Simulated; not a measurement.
# OAs2Ca4, a composed functional: a self-consistent calculation at fixed positions

Program: an electronic-structure code (development build), plane waves with its own PAW datasets. The cell is a known structure type with other elements put in, at an estimated volume. It was generated, and needn't be a real material.

## Input

Lengths are in Å, energies in eV and positions fractional. Keys for the starting density, mixing and convergence are left out.

```yaml
crystal:
  lattice:
    - [0.0, 4.607801, 0.0]
    - [4.607801, 0.0, 0.0]
    - [2.3039, 2.3039, -7.784774]
  atoms:
    - { symbol: O, position: [0.5, 0.5, 0.0] }
    - { symbol: As, position: [0.1356, 0.1356, 0.7288] }
    - { symbol: As, position: [0.8644, 0.8644, 0.2712] }
    - { symbol: Ca, position: [0.3261, 0.3261, 0.3478] }
    - { symbol: Ca, position: [0.6739, 0.6739, 0.6522] }
    - { symbol: Ca, position: [0.5, 0.0, 0.0] }
    - { symbol: Ca, position: [0.0, 0.5, 0.0] }
kpoints:
  mp_grid: { grid: [3, 3, 1], shift: [0, 0, 0] }
magnetization:
  spin_polarized: false
scf:
  occupations: { method: methfessel_paxton, width: 0.051 }
hamiltonian:
  pseudopotentials: { kind: paw }
  xc: { preset: r2scan0, exx: 0.184 }
basis:
  ecutwfc: 500
```

## Result

The hybrid ran on the mesh above. Its free energy and density were then corrected to a 4×4×3 mesh, by adding the change that an r2SCAN run showed between the two meshes.

- Free energy: -17593.4434 eV per cell, -2513.3491 eV per atom (its zero depends on the PAW datasets)
- Valence electrons: 76
- k-points at the start of the run: 4
- Spin: not polarised

Electrons near each atom are the smooth valence density's integral over a sphere (radii in Å: O 0.95, As 1.40, Ca 1.40). The spheres may overlap, only waves up to 11 Å⁻¹ are summed, and the values aren't ionic charges.

| Atom | Electrons |
|---|---|
| O 1 | 5.72 |
| As 2 | 14.13 |
| As 3 | 14.13 |
| Ca 4 | 8.31 |
| Ca 5 | 8.31 |
| Ca 6 | 8.56 |
| Ca 7 | 8.56 |

Long-wave Fourier components of the smooth valence density, as its integral over the cell times exp(-iG·r), in electrons:

| h k l | d, Å | Re | Im |
|---|---|---|---|
| 0 0 1 | 7.785 | 9.67 | 0.00 |
| 0 1 1 | 4.418 | 4.39 | 0.00 |
| 1 0 1 | 4.418 | 4.39 | 0.00 |
| 0 1 0 | 4.418 | 4.39 | 0.00 |
| 1 0 0 | 4.418 | 4.39 | 0.00 |
| 0 0 2 | 3.892 | -8.52 | 0.00 |
| 0 1 2 | 3.446 | -11.2 | 0.00 |
| 0 1 -1 | 3.446 | -11.3 | 0.00 |
| 1 0 2 | 3.446 | -11.2 | 0.00 |
| 1 0 -1 | 3.446 | -11.3 | 0.00 |
| 1 -1 0 | 3.258 | 26.1 | 0.00 |
| 1 1 1 | 3.258 | 26.2 | 0.00 |
| 1 -1 1 | 3.006 | -15.7 | 0.00 |
| 1 -1 -1 | 3.006 | -15.7 | 0.00 |

This state isn't known to be the ground state.
